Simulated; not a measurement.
# Br6Ti2, r2SCAN: a self-consistent calculation at fixed positions

Program: an electronic-structure code (development build), plane waves with its own PAW datasets. The cell matches entry 1535636 of the Crystallography Open Database, at 0.975 times its volume per atom.

## Input

Lengths are in Å, energies in eV and positions fractional. Keys for the starting density, mixing and convergence are left out.

```yaml
crystal:
  lattice:
    - [3.21211734, 1.85451927, 6.15912344]
    - [-3.21211734, 1.85451927, 6.15912344]
    - [0.0, -3.70903854, 6.15912344]
  atoms:
    - { symbol: Br, position: [0.7321, 0.4279, 0.0791] }
    - { symbol: Br, position: [0.0791, 0.7321, 0.4279] }
    - { symbol: Br, position: [0.4279, 0.0791, 0.7321] }
    - { symbol: Br, position: [0.2679, 0.5721, 0.9209] }
    - { symbol: Br, position: [0.9209, 0.2679, 0.5721] }
    - { symbol: Br, position: [0.5721, 0.9209, 0.2679] }
    - { symbol: Ti, position: [0.3336, 0.3336, 0.3336] }
    - { symbol: Ti, position: [0.6664, 0.6664, 0.6664] }
kpoints:
  mp_grid: { grid: [4, 4, 4], shift: [0.0, 0.0, 0.0] }
magnetization:
  spin_polarized: false
scf:
  occupations: { method: methfessel_paxton, width: 0.0159 }
  lower_state_search: "off"
hamiltonian:
  pseudopotentials: { kind: paw }
  xc: r2scan
basis:
  ecutwfc: 500
```

## Result

- Free energy: -21776.7129 eV per cell, -2722.0891 eV per atom (its zero depends on the PAW datasets)
- Energy extrapolated to zero smearing: -21776.7126 eV per cell
- Valence electrons: 66
- k-points at the start of the run: 14
- Spin: not polarised

Electrons near each atom are the smooth valence density's integral over a sphere (radii in Å: Br 1.40, Ti 1.40). The spheres may overlap, only waves up to 11 Å⁻¹ are summed, and the values aren't ionic charges.

| Atom | Electrons |
|---|---|
| Br 1 | 6.15 |
| Br 2 | 6.15 |
| Br 3 | 6.15 |
| Br 4 | 6.15 |
| Br 5 | 6.15 |
| Br 6 | 6.15 |
| Ti 7 | 10.79 |
| Ti 8 | 10.79 |

Long-wave Fourier components of the smooth valence density, as its integral over the cell times exp(-iG·r), in electrons:

| h k l | d, Å | Re | Im |
|---|---|---|---|
| 1 1 1 | 6.159 | 22.8 | 0.00 |
| 0 0 1 | 5.327 | -11.2 | 0.00 |
| 0 1 0 | 5.327 | -11.2 | 0.00 |
| 1 0 0 | 5.327 | -11.2 | 0.00 |
| 0 1 1 | 4.766 | -10.2 | 0.00 |
| 1 0 1 | 4.766 | -10.2 | 0.00 |
| 1 1 0 | 4.766 | -10.2 | 0.00 |
| 1 1 2 | 3.554 | -7.58 | 0.00 |
| 1 2 1 | 3.554 | -7.58 | 0.00 |
| 2 1 1 | 3.554 | -7.58 | 0.00 |
| 1 -1 0 | 3.212 | 5.60 | 0.00 |
| 1 0 -1 | 3.212 | 5.60 | 0.00 |
| 0 1 -1 | 3.212 | 5.60 | 0.00 |
| 2 2 2 | 3.080 | -3.11 | 0.00 |

This state isn't known to be the ground state.
